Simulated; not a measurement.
# RuO3Y, PBE +U: a self-consistent calculation at fixed positions

Program: an electronic-structure code (development build), plane waves with its own PAW datasets. The cell is a known structure type with other elements put in, at an estimated volume. It was generated, and needn't be a real material.

## Input

Lengths are in Å, energies in eV and positions fractional. Keys for the starting density, mixing and convergence are left out.

```yaml
crystal:
  lattice:
    - [4.0432046, 0.0, 0.0]
    - [0.0, 4.0432046, 0.0]
    - [0.0, 0.0, 4.0432046]
  atoms:
    - { symbol: Ru, position: [0.0, 0.0, 0.0], spin: 5.0 }
    - { symbol: O, position: [0.5, 0.0, 0.0] }
    - { symbol: O, position: [0.0, 0.5, 0.0] }
    - { symbol: O, position: [0.0, 0.0, 0.5] }
    - { symbol: "Y", position: [0.5, 0.5, 0.5] }
kpoints:
  mp_grid: { grid: [5, 5, 5], shift: [0.5, 0.5, 0.5] }
magnetization:
  spin_polarized: true
scf:
  occupations: { method: fermi_dirac }
hamiltonian:
  pseudopotentials: { kind: paw }
  xc: pbe
  hubbard:
    projectors: all-electron-ortho-atomic
    sites: [{ species: Ru, l: d, u_eff: 1.99 }]
basis:
  ecutwfc: 420
```

## Result

- Free energy: -11428.8775 eV per cell, -2285.7755 eV per atom (its zero depends on the PAW datasets)
- Energy extrapolated to zero smearing: -11428.8405 eV per cell
- Valence electrons: 45
- k-points at the start of the run: 63 (the crystal's symmetry wasn't imposed)
- Spin: collinear
- Total spin moment of the cell: about 1.0 μB

Electrons near each atom are the smooth valence density's integral over a sphere (radii in Å: Ru 1.40, O 0.95, Y 1.40). The spheres may overlap, only waves up to 11 Å⁻¹ are summed, and the values aren't ionic charges. The spin moments are the program's own, from other spheres that don't overlap.

| Atom | Electrons | Spin moment, μB |
|---|---|---|
| Ru 1 | 15.63 | 0.57 |
| O 2 | 5.66 | 0.07 |
| O 3 | 5.66 | 0.07 |
| O 4 | 5.66 | 0.07 |
| Y 5 | 8.49 | 0.00 |

Eigenvalues of the Hubbard occupation matrices (spin up; spin down):

- Ru 1 4d: 0.35 0.35 0.98 0.98 0.98; 0.34 0.34 0.75 0.75 0.75

Long-wave Fourier components of the smooth valence density, as the integral over the cell of the density times exp(-iG·r), in electrons:

| h k l | d, Å | Re | Im |
|---|---|---|---|
| 0 0 1 | 4.043 | 10.2 | 0.00 |
| 0 1 0 | 4.043 | 10.2 | 0.00 |
| 1 0 0 | 4.043 | 10.2 | 0.00 |
| 0 1 1 | 2.859 | 9.65 | 0.00 |
| 0 1 -1 | 2.859 | 9.65 | 0.00 |
| 1 0 1 | 2.859 | 9.65 | 0.00 |
| 1 0 -1 | 2.859 | 9.65 | 0.00 |
| 1 1 0 | 2.859 | 9.65 | 0.00 |
| 1 -1 0 | 2.859 | 9.65 | 0.00 |
| 1 1 1 | 2.334 | -7.29 | 0.00 |
| 1 1 -1 | 2.334 | -7.29 | 0.00 |
| 1 -1 1 | 2.334 | -7.29 | 0.00 |
| 1 -1 -1 | 2.334 | -7.29 | 0.00 |
| 0 0 2 | 2.022 | 17.8 | 0.00 |

This state isn't known to be the ground state.
